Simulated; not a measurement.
# Pd3S8Ga2, PBE: a self-consistent calculation at fixed positions

Program: an electronic-structure code (development build), plane waves with its own PAW datasets. The cell is disordered. It was generated, and needn't be a real material.

## Input

Lengths are in Å, energies in eV and positions fractional. Keys for the starting density, mixing and convergence are left out.

```yaml
crystal:
  lattice:
    - [6.911394, -1.212541, 0.522271]
    - [-0.026293, 7.544615, -0.85158]
    - [-0.637736, 0.180196, 5.682335]
  atoms:
    - { symbol: Pd, position: [0.999695, 0.575368, 0.115941] }
    - { symbol: Pd, position: [0.7303, 0.993642, 0.286832] }
    - { symbol: Pd, position: [0.322203, 0.914006, 0.04179] }
    - { symbol: S, position: [0.626301, 0.326369, 0.139512] }
    - { symbol: S, position: [0.825396, 0.311983, 0.722408] }
    - { symbol: S, position: [0.147357, 0.21893, 0.923112] }
    - { symbol: S, position: [0.086626, 0.901559, 0.451476] }
    - { symbol: S, position: [0.429543, 0.821203, 0.566229] }
    - { symbol: S, position: [0.240598, 0.516574, 0.710411] }
    - { symbol: Ga, position: [0.601981, 0.644321, 0.935635] }
    - { symbol: Ga, position: [0.430213, 0.192763, 0.529918] }
    - { symbol: S, position: [0.070468, 0.271102, 0.375285] }
    - { symbol: S, position: [0.92471, 0.892392, 0.864549] }
kpoints:
  mp_grid: { grid: [3, 3, 3], shift: [0.0, 0.5, 0.0] }
magnetization:
  spin_polarized: false
scf:
  occupations: { method: fermi_dirac }
  lower_state_search: "off"
hamiltonian:
  pseudopotentials: { kind: paw }
  xc: pbe
basis:
  ecutwfc: 420
```

## Result

- Free energy: -35693.7421 eV per cell, -2745.6725 eV per atom (its zero depends on the PAW datasets)
- Energy extrapolated to zero smearing: -35693.5537 eV per cell
- Valence electrons: 128
- k-points at the start of the run: 14
- Spin: not polarised

Electrons near each atom are the smooth valence density's integral over a sphere (radii in Å: Pd 1.40, S 1.32, Ga 1.40). The spheres may overlap, only waves up to 11 Å⁻¹ are summed, and the values aren't ionic charges.

| Atom | Electrons |
|---|---|
| Pd 1 | 16.83 |
| Pd 2 | 16.88 |
| Pd 3 | 16.87 |
| S 4 | 4.96 |
| S 5 | 4.90 |
| S 6 | 4.93 |
| S 7 | 4.93 |
| S 8 | 4.98 |
| S 9 | 4.97 |
| Ga 10 | 11.54 |
| Ga 11 | 11.54 |
| S 12 | 4.93 |
| S 13 | 4.95 |

Long-wave Fourier components of the smooth valence density, as its integral over the cell times exp(-iG·r), in electrons:

| h k l | d, Å | Re | Im |
|---|---|---|---|
| 0 1 0 | 7.435 | 14.2 | 6.84 |
| 1 0 0 | 6.906 | -2.07 | -1.96 |
| 0 0 1 | 5.693 | 18.8 | -14.8 |
| 1 -1 0 | 5.610 | -15.1 | -3.78 |
| 0 1 -1 | 4.728 | -14.7 | 35.5 |
| 1 1 0 | 4.645 | -14.0 | -1.01 |
| 1 0 -1 | 4.521 | -4.11 | 8.24 |
| 0 1 1 | 4.338 | -9.68 | 11.4 |
| 1 0 1 | 4.275 | 16.8 | -8.65 |
| 1 -1 1 | 4.038 | -4.27 | 8.54 |
| 1 -1 -1 | 3.955 | -8.01 | -21.1 |
| 1 1 -1 | 3.777 | -15.8 | -31.0 |
| 0 2 0 | 3.717 | 9.84 | -0.87 |
| 1 -2 0 | 3.563 | 2.80 | 7.10 |

This state isn't known to be the ground state.
